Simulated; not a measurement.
# N10Ag2O2C2Si4Mn4, r2SCAN: a self-consistent calculation at fixed positions

Program: an electronic-structure code (development build), plane waves with its own PAW datasets. The cell is a stack of two films. It was generated, and needn't be a real material.

## Input

Lengths are in Å, energies in eV and positions fractional. Keys for the starting density, mixing and convergence are left out.

```yaml
crystal:
  lattice:
    - [5.421703, 0.025036, -0.015544]
    - [0.030044, 6.279224, 0.031623]
    - [-0.027865, 0.047238, 9.671946]
  atoms:
    - { symbol: "N", position: [0.517889, 0.807687, 0.213329] }
    - { symbol: "N", position: [0.928875, 0.308717, 0.048734] }
    - { symbol: Ag, position: [0.717282, 0.563981, 0.12937] }
    - { symbol: Ag, position: [0.721443, 0.059738, 0.131165] }
    - { symbol: O, position: [0.080026, 0.792056, 0.3022] }
    - { symbol: O, position: [0.322445, 0.311487, 0.341394] }
    - { symbol: C, position: [0.298395, 0.812356, 0.253486] }
    - { symbol: C, position: [0.124826, 0.300545, 0.013361] }
    - { symbol: "N", position: [0.838283, 0.055613, 0.763235] }
    - { symbol: "N", position: [0.743296, 0.891322, 0.497409] }
    - { symbol: "N", position: [0.229047, 0.580784, 0.511974] }
    - { symbol: "N", position: [0.355897, 0.383874, 0.771199] }
    - { symbol: "N", position: [0.901287, 0.612011, 0.792773] }
    - { symbol: "N", position: [0.689288, 0.316125, 0.542415] }
    - { symbol: "N", position: [0.161025, 0.151081, 0.537485] }
    - { symbol: "N", position: [0.404225, 0.808204, 0.817716] }
    - { symbol: Si, position: [0.840819, 0.095718, 0.580509] }
    - { symbol: Si, position: [0.694397, 0.868103, 0.849373] }
    - { symbol: Si, position: [0.225315, 0.619318, 0.84275] }
    - { symbol: Si, position: [0.3597, 0.367878, 0.603462] }
    - { symbol: Mn, position: [0.872107, 0.625414, 0.582027] }
    - { symbol: Mn, position: [0.714903, 0.355867, 0.849404] }
    - { symbol: Mn, position: [0.206411, 0.096383, 0.846235] }
    - { symbol: Mn, position: [0.368557, 0.847704, 0.591963] }
kpoints:
  mp_grid: { grid: [4, 3, 2], shift: [0.0, 0.0, 0.0] }
magnetization:
  spin_polarized: false
scf:
  occupations: { method: fermi_dirac, width: 0.118 }
  lower_state_search: "off"
hamiltonian:
  pseudopotentials: { kind: paw }
  xc: r2scan
basis:
  ecutwfc: 500
```

## Result

- Free energy: -38852.0554 eV per cell, -1618.8356 eV per atom (its zero depends on the PAW datasets)
- Energy extrapolated to zero smearing: -38851.6396 eV per cell
- Valence electrons: 184
- k-points at the start of the run: 14
- Spin: not polarised

Electrons near each atom are the smooth valence density's integral over a sphere (radii in Å: N 1.02, Ag 1.40, O 0.95, C 1.06, Si 1.40, Mn 1.40). The spheres may overlap, only waves up to 11 Å⁻¹ are summed, and the values aren't ionic charges.

| Atom | Electrons |
|---|---|
| N 1 | 5.32 |
| N 2 | 5.60 |
| Ag 3 | 18.08 |
| Ag 4 | 18.05 |
| O 5 | 5.80 |
| O 6 | 5.23 |
| C 7 | 4.94 |
| C 8 | 4.76 |
| N 9 | 5.20 |
| N 10 | 4.96 |
| N 11 | 4.83 |
| N 12 | 5.26 |
| N 13 | 4.99 |
| N 14 | 5.01 |
| N 15 | 4.83 |
| N 16 | 5.38 |
| Si 17 | 6.01 |
| Si 18 | 4.97 |
| Si 19 | 5.17 |
| Si 20 | 5.34 |
| Mn 21 | 14.55 |
| Mn 22 | 14.50 |
| Mn 23 | 14.46 |
| Mn 24 | 14.34 |

Long-wave Fourier components of the smooth valence density, as its integral over the cell times exp(-iG·r), in electrons:

| h k l | d, Å | Re | Im |
|---|---|---|---|
| 0 0 1 | 9.671 | 4.39 | 21.9 |
| 0 1 0 | 6.279 | 0.47 | 2.74 |
| 1 0 0 | 5.421 | -2.27 | 22.6 |
| 0 1 1 | 5.290 | 9.50 | -24.1 |
| 0 1 -1 | 5.242 | -8.67 | -21.2 |
| 0 0 2 | 4.836 | -4.32 | -23.9 |
| 1 0 -1 | 4.741 | -16.3 | 18.1 |
| 1 0 1 | 4.717 | 13.1 | 28.6 |
| 1 1 0 | 4.123 | -2.63 | -20.7 |
| 1 -1 0 | 4.084 | -7.66 | -11.9 |
| 0 1 2 | 3.850 | 15.5 | -1.74 |
| 0 1 -2 | 3.813 | -26.7 | -5.66 |
| 1 1 1 | 3.795 | 21.0 | -11.6 |
| 1 1 -1 | 3.790 | -7.50 | -14.4 |

This state isn't known to be the ground state.
